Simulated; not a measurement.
# Cu2Ho2Sb4, PBE: a self-consistent calculation at fixed positions

Program: an electronic-structure code (development build), plane waves with its own PAW datasets. The cell is a known structure type with other elements put in, at an estimated volume. It was generated, and needn't be a real material.

## Input

Lengths are in Å, energies in eV and positions fractional. Keys for the starting density, mixing and convergence are left out.

```yaml
crystal:
  lattice:
    - [4.04183145, 0.0, 0.0]
    - [0.0, 4.04183145, 0.0]
    - [0.0, 0.0, 10.24975621]
  atoms:
    - { symbol: Cu, position: [0.75, 0.25, 0.5], spin: 1.0 }
    - { symbol: Cu, position: [0.25, 0.75, 0.5], spin: -1.0 }
    - { symbol: Ho, position: [0.25, 0.25, 0.23624], spin: 4.0 }
    - { symbol: Ho, position: [0.75, 0.75, 0.76376], spin: -4.0 }
    - { symbol: Sb, position: [0.75, 0.25, 0.0] }
    - { symbol: Sb, position: [0.25, 0.75, 0.0] }
    - { symbol: Sb, position: [0.75, 0.75, 0.33484] }
    - { symbol: Sb, position: [0.25, 0.25, 0.66516] }
kpoints:
  mp_grid: { grid: [5, 5, 2], shift: [0.5, 0.5, 0.5] }
magnetization:
  spin_polarized: true
scf:
  occupations: { method: fermi_dirac }
hamiltonian:
  pseudopotentials: { kind: paw }
  xc: pbe
basis:
  ecutwfc: 420
```

## Result

- Free energy: -61830.7815 eV per cell, -7728.8477 eV per atom (its zero depends on the PAW datasets)
- Energy extrapolated to zero smearing: -61830.6664 eV per cell
- Valence electrons: 140
- k-points at the start of the run: 25 (the crystal's symmetry wasn't imposed)
- Spin: collinear
- Total spin moment of the cell: about 0.0 μB

Electrons near each atom are the smooth valence density's integral over a sphere (radii in Å: Cu 1.40, Ho 1.40, Sb 1.40). The spheres may overlap, only waves up to 11 Å⁻¹ are summed, and the values aren't ionic charges. The spin moments are the program's own, from other spheres that don't overlap.

| Atom | Electrons | Spin moment, μB |
|---|---|---|
| Cu 1 | 18.56 | 0.00 |
| Cu 2 | 18.56 | 0.00 |
| Ho 3 | 18.97 | 3.60 |
| Ho 4 | 18.97 | -3.60 |
| Sb 5 | 13.35 | 0.00 |
| Sb 6 | 13.35 | 0.00 |
| Sb 7 | 13.39 | 0.00 |
| Sb 8 | 13.39 | 0.00 |

Long-wave Fourier components of the smooth valence density, as its integral over the cell times exp(-iG·r), in electrons:

| h k l | d, Å | Re | Im |
|---|---|---|---|
| 0 0 1 | 10.250 | -19.6 | 0.00 |
| 0 0 2 | 5.125 | 12.2 | 0.00 |
| 0 1 1 | 3.760 | -12.7 | 0.00 |
| 0 1 -1 | 3.760 | 12.7 | 0.00 |
| 1 0 1 | 3.760 | -12.7 | 0.00 |
| 1 0 -1 | 3.760 | 12.7 | 0.00 |
| 0 0 3 | 3.417 | 0.88 | 0.00 |
| 0 1 2 | 3.174 | -21.1 | 0.00 |
| 0 1 -2 | 3.174 | 21.1 | 0.00 |
| 1 0 2 | 3.174 | -21.1 | 0.00 |
| 1 0 -2 | 3.174 | 21.1 | 0.00 |
| 1 1 0 | 2.858 | 2.51 | 0.00 |
| 1 -1 0 | 2.858 | -2.51 | 0.00 |
| 1 1 1 | 2.753 | -5.24 | 0.00 |

This state isn't known to be the ground state. An open f shell has many self-consistent states, and a run often ends in a higher one.
